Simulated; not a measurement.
# Os2GeCdSe4, PBE +U: a self-consistent calculation at fixed positions

Program: an electronic-structure code (development build), plane waves with its own PAW datasets. The cell is a known structure type with other elements put in, at an estimated volume. It was generated, and needn't be a real material.

## Input

Lengths are in Å, energies in eV and positions fractional. Keys for the starting density, mixing and convergence are left out.

```yaml
crystal:
  lattice:
    - [0.0, 5.768977, 0.0]
    - [5.768977, 0.0, 0.0]
    - [2.884488, 2.884488, -5.678912]
  atoms:
    - { symbol: Os, position: [0.25, 0.75, 0.5], spin: 2, spin_axis: [0.41253, 0.41253, -0.81218] }
    - { symbol: Os, position: [0.75, 0.25, 0.5], spin: -2, spin_axis: [0.41253, 0.41253, -0.81218] }
    - { symbol: Ge, position: [0.5, 0.5, 0.0] }
    - { symbol: Cd, position: [0.0, 0.0, 0.0] }
    - { symbol: Se, position: [0.3794, 0.3794, 0.7526] }
    - { symbol: Se, position: [0.6206, 0.132, 0.2474] }
    - { symbol: Se, position: [0.868, 0.868, 0.7526] }
    - { symbol: Se, position: [0.132, 0.6206, 0.2474] }
kpoints:
  mp_grid: { grid: [4, 4, 3], shift: [0.0, 0.0, 0.5] }
magnetization:
  noncollinear: true
  spin_orbit: false
scf:
  occupations: { method: fermi_dirac }
hamiltonian:
  pseudopotentials: { kind: paw }
  xc: pbe
  hubbard:
    sites: [{ species: Os, l: d, u_eff: 1.09 }]
    projectors: all-electron-ortho-atomic
basis:
  ecutwfc: 420
```

## Result

- Free energy: -57189.2760 eV per cell, -7148.6595 eV per atom (its zero depends on the PAW datasets)
- Energy extrapolated to zero smearing: -57189.2335 eV per cell
- Valence electrons: 130
- k-points at the start of the run: 30
- Spin: spinor wavefunctions
- Total spin moment of the cell: about (0.0, 0.0, 0.0) μB

Electrons near each atom are the smooth valence density's integral over a sphere (radii in Å: Os 1.40, Ge 1.40, Cd 1.40, Se 1.40). The spheres may overlap, only waves up to 11 Å⁻¹ are summed, and the values aren't ionic charges. The spin moments are the program's own, under a smooth weight round each atom that overlaps its neighbours', so an atom can show some of a neighbour's spin and they needn't add up to the total.

| Atom | Electrons | Spin moment (x, y, z), μB |
|---|---|---|
| Os 1 | 14.73 | 0.34, 0.34, -0.66 |
| Os 2 | 14.73 | -0.34, -0.34, 0.66 |
| Ge 3 | 13.00 | 0.00, 0.00, 0.00 |
| Cd 4 | 18.95 | 0.00, 0.00, 0.00 |
| Se 5 | 15.24 | 0.00, 0.00, 0.00 |
| Se 6 | 15.24 | 0.00, 0.00, 0.00 |
| Se 7 | 15.24 | 0.00, 0.00, 0.00 |
| Se 8 | 15.24 | 0.00, 0.00, 0.00 |

Eigenvalues of the Hubbard occupation matrices (spin and orbital together):

- Os 1 5d: 0.36 0.46 0.46 0.76 0.76 0.82 0.86 0.89 0.91 0.93
- Os 2 5d: 0.36 0.46 0.46 0.76 0.76 0.82 0.86 0.89 0.91 0.93

Long-wave Fourier components of the smooth valence density, as its integral over the cell times exp(-iG·r), in electrons:

| h k l | d, Å | Re | Im |
|---|---|---|---|
| 0 0 1 | 5.679 | 3.70 | 0.00 |
| 0 1 0 | 5.144 | 3.76 | 0.00 |
| 1 0 0 | 5.144 | 3.76 | 0.00 |
| 0 1 1 | 5.144 | 3.76 | 0.00 |
| 1 0 1 | 5.144 | 3.76 | 0.00 |
| 1 -1 0 | 4.079 | 3.71 | 0.00 |
| 1 1 1 | 4.079 | 3.71 | 0.00 |
| 1 1 0 | 3.313 | 44.3 | 46.0 |
| 1 -1 1 | 3.313 | 44.3 | 46.0 |
| 1 -1 -1 | 3.313 | 44.3 | -46.0 |
| 1 1 2 | 3.313 | 44.3 | -46.0 |
| 0 1 -1 | 3.165 | 5.17 | 0.00 |
| 1 0 -1 | 3.165 | 5.17 | 0.00 |
| 0 1 2 | 3.165 | 5.17 | 0.00 |

This state isn't known to be the ground state.
